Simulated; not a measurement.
# Pd2H2, PBE: a self-consistent calculation at fixed positions

Program: an electronic-structure code (development build), plane waves with its own PAW datasets. The cell is strained, with displaced atoms. It was generated, and needn't be a real material.

## Input

Lengths are in Å, energies in eV and positions fractional. Keys for the starting density, mixing and convergence are left out.

```yaml
crystal:
  lattice:
    - [-2.020937, 4.123973, 2.084158]
    - [1.892437, -0.028279, 2.012216]
    - [1.884556, 2.003995, -0.020397]
  atoms:
    - { symbol: Pd, position: [0.993846, 0.976825, 0.011248] }
    - { symbol: Pd, position: [0.498141, 0.489586, 0.000594] }
    - { symbol: H, position: [0.246806, 0.767382, 0.492016] }
    - { symbol: H, position: [0.763107, 0.231999, 0.506972] }
kpoints:
  mp_grid: { grid: [4, 7, 8], shift: [0.5, 0.5, 0.0] }
magnetization:
  spin_polarized: false
scf:
  occupations: { method: gaussian, width: 0.2106 }
  lower_state_search: "off"
hamiltonian:
  pseudopotentials: { kind: paw }
  xc: pbe
basis:
  ecutwfc: 420
```

## Result

- Free energy: -13977.4396 eV per cell, -3494.3599 eV per atom (its zero depends on the PAW datasets)
- Energy extrapolated to zero smearing: -13977.4280 eV per cell
- Valence electrons: 38
- k-points at the start of the run: 112
- Spin: not polarised

Electrons near each atom are the smooth valence density's integral over a sphere (radii in Å: Pd 1.40, H 0.66). The spheres may overlap, only waves up to 11 Å⁻¹ are summed, and the values aren't ionic charges.

| Atom | Electrons |
|---|---|
| Pd 1 | 17.61 |
| Pd 2 | 17.56 |
| H 3 | 0.64 |
| H 4 | 0.65 |

Long-wave Fourier components of the smooth valence density, as the integral over the cell of the density times exp(-iG·r), in electrons:

| h k l | d, Å | Re | Im |
|---|---|---|---|
| 1 0 0 | 4.727 | 0.06 | 0.40 |
| 0 1 0 | 2.430 | 0.03 | 0.76 |
| 1 0 1 | 2.422 | -0.10 | -0.38 |
| 2 0 0 | 2.363 | 17.5 | 1.00 |
| 1 -1 0 | 2.307 | 17.0 | -1.42 |
| 0 1 1 | 2.302 | -0.07 | 0.12 |
| 0 0 1 | 2.295 | 16.9 | -0.67 |
| 1 1 1 | 2.261 | 16.6 | 1.67 |
| 1 1 0 | 2.040 | 15.9 | 1.96 |
| 2 0 1 | 2.039 | 16.0 | 0.15 |
| 1 -1 -1 | 1.919 | 14.6 | -0.62 |
| 2 1 1 | 1.851 | -0.08 | 0.44 |
| 2 -1 0 | 1.838 | -0.16 | -0.16 |
| 1 0 -1 | 1.829 | -0.05 | 0.60 |

This state isn't known to be the ground state.
